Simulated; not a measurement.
# Li2Se4, PBE: a self-consistent calculation at fixed positions

Program: an electronic-structure code (development build), plane waves with its own PAW datasets. The cell is a known structure type with other elements put in, at an estimated volume. It was generated, and needn't be a real material.

## Input

Lengths are in Å, energies in eV and positions fractional. Keys for the starting density, mixing and convergence are left out.

```yaml
crystal:
  lattice:
    - [0.0, 3.904624, 3.904624]
    - [3.904624, 0.0, 3.904624]
    - [3.904624, 3.904624, 0.0]
  atoms:
    - { symbol: Li, position: [0.0, 0.0, 0.0] }
    - { symbol: Li, position: [0.25, 0.25, 0.25] }
    - { symbol: Se, position: [0.625, 0.625, 0.625] }
    - { symbol: Se, position: [0.125, 0.625, 0.625] }
    - { symbol: Se, position: [0.625, 0.625, 0.125] }
    - { symbol: Se, position: [0.625, 0.125, 0.625] }
kpoints:
  mp_grid: { grid: [4, 4, 4], shift: [0.0, 0.0, 0.0] }
magnetization:
  spin_polarized: false
scf:
  occupations: { method: cold, width: 0.0511 }
  lower_state_search: "off"
hamiltonian:
  pseudopotentials: { kind: paw }
  xc: pbe
basis:
  ecutwfc: 420
```

## Result

- Free energy: -22284.8415 eV per cell, -3714.1403 eV per atom (its zero depends on the PAW datasets)
- Energy extrapolated to zero smearing: -22284.8397 eV per cell
- Valence electrons: 70
- k-points at the start of the run: 8
- Spin: not polarised

Electrons near each atom are the smooth valence density's integral over a sphere (radii in Å: Li 1.40, Se 1.40). The spheres may overlap, only waves up to 11 Å⁻¹ are summed, and the values aren't ionic charges.

| Atom | Electrons |
|---|---|
| Li 1 | 2.26 |
| Li 2 | 2.26 |
| Se 3 | 14.99 |
| Se 4 | 14.99 |
| Se 5 | 14.99 |
| Se 6 | 14.99 |

Long-wave Fourier components of the smooth valence density, as its integral over the cell times exp(-iG·r), in electrons:

| h k l | d, Å | Re | Im |
|---|---|---|---|
| 0 1 0 | 4.509 | -16.6 | 16.6 |
| 1 0 0 | 4.509 | -16.6 | 16.6 |
| 0 0 1 | 4.509 | -16.6 | 16.6 |
| 1 1 1 | 4.509 | -16.6 | -16.6 |
| 1 -1 0 | 2.761 | 3.14 | 0.00 |
| 0 1 -1 | 2.761 | 3.14 | 0.00 |
| 1 0 -1 | 2.761 | 3.14 | 0.00 |
| 1 2 1 | 2.761 | 3.14 | 0.00 |
| 2 1 1 | 2.761 | 3.14 | 0.00 |
| 1 1 2 | 2.761 | 3.14 | 0.00 |
| 1 2 0 | 2.355 | 14.5 | 14.5 |
| 1 -1 1 | 2.355 | 14.5 | -14.5 |
| 1 -1 -1 | 2.355 | 14.5 | 14.5 |
| 2 1 0 | 2.355 | 14.5 | 14.5 |

This state isn't known to be the ground state.
